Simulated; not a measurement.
# SiH4, PBE: a self-consistent calculation at fixed positions

Program: an electronic-structure code (development build), plane waves with its own PAW datasets. The system is an isolated atom, molecule or cluster in a periodic box.

## Input

Lengths are in Å, energies in eV and positions fractional. Keys for the starting density, mixing and convergence are left out.

```yaml
crystal:
  lattice:
    - [11.681416, 0.0, 0.0]
    - [0.0, 11.664275, 0.0]
    - [0.0, 0.0, 11.504859]
  atoms:
    - { symbol: Si, position: [0.482793404, 0.471448702, 0.470315178] }
    - { symbol: H, position: [0.595102913, 0.436307673, 0.433392533] }
    - { symbol: H, position: [0.462601873, 0.451020592, 0.588889264] }
    - { symbol: H, position: [0.462520962, 0.594507907, 0.454756365] }
    - { symbol: H, position: [0.404897087, 0.405492093, 0.411110736] }
kpoints:
  mp_grid: { grid: [1, 1, 1], shift: [0.0, 0.0, 0.0] }
magnetization:
  spin_polarized: false
scf:
  occupations: { method: fermi_dirac }
  lower_state_search: "off"
hamiltonian:
  pseudopotentials: { kind: paw }
  xc: pbe
basis:
  ecutwfc: 420
```

## Result

- Free energy: -698.9555 eV per cell, -139.7911 eV per atom (its zero depends on the PAW datasets)
- Energy extrapolated to zero smearing: -698.9555 eV per cell
- Valence electrons: 8
- k-points at the start of the run: 1
- Spin: not polarised

Electrons near each atom are the smooth valence density's integral over a sphere (radii in Å: Si 1.40, H 0.66). The spheres may overlap, only waves up to 11 Å⁻¹ are summed, and the values aren't ionic charges.

| Atom | Electrons |
|---|---|
| Si 1 | 4.30 |
| H 2 | 0.75 |
| H 3 | 0.77 |
| H 4 | 0.73 |
| H 5 | 0.79 |

Long-wave Fourier components of the smooth valence density, as its integral over the cell times exp(-iG·r), in electrons:

| h k l | d, Å | Re | Im |
|---|---|---|---|
| 1 0 0 | 11.681 | -7.15 | -0.86 |
| 0 1 0 | 11.664 | -7.05 | -1.33 |
| 0 0 1 | 11.505 | -7.07 | -1.34 |
| 1 1 0 | 8.254 | 6.22 | 1.81 |
| 1 -1 0 | 8.254 | 6.41 | -0.39 |
| 1 0 1 | 8.197 | 6.25 | 1.84 |
| 1 0 -1 | 8.197 | 6.41 | -0.39 |
| 0 1 1 | 8.191 | 6.00 | 2.23 |
| 0 1 -1 | 8.191 | 6.48 | -0.01 |
| 1 1 1 | 6.707 | -5.34 | -2.42 |
| 1 1 -1 | 6.707 | -5.73 | -0.61 |
| 1 -1 1 | 6.707 | -5.78 | -0.62 |
| 1 -1 -1 | 6.707 | -5.53 | 1.26 |
| 2 0 0 | 5.841 | 5.05 | 1.46 |

This state isn't known to be the ground state.
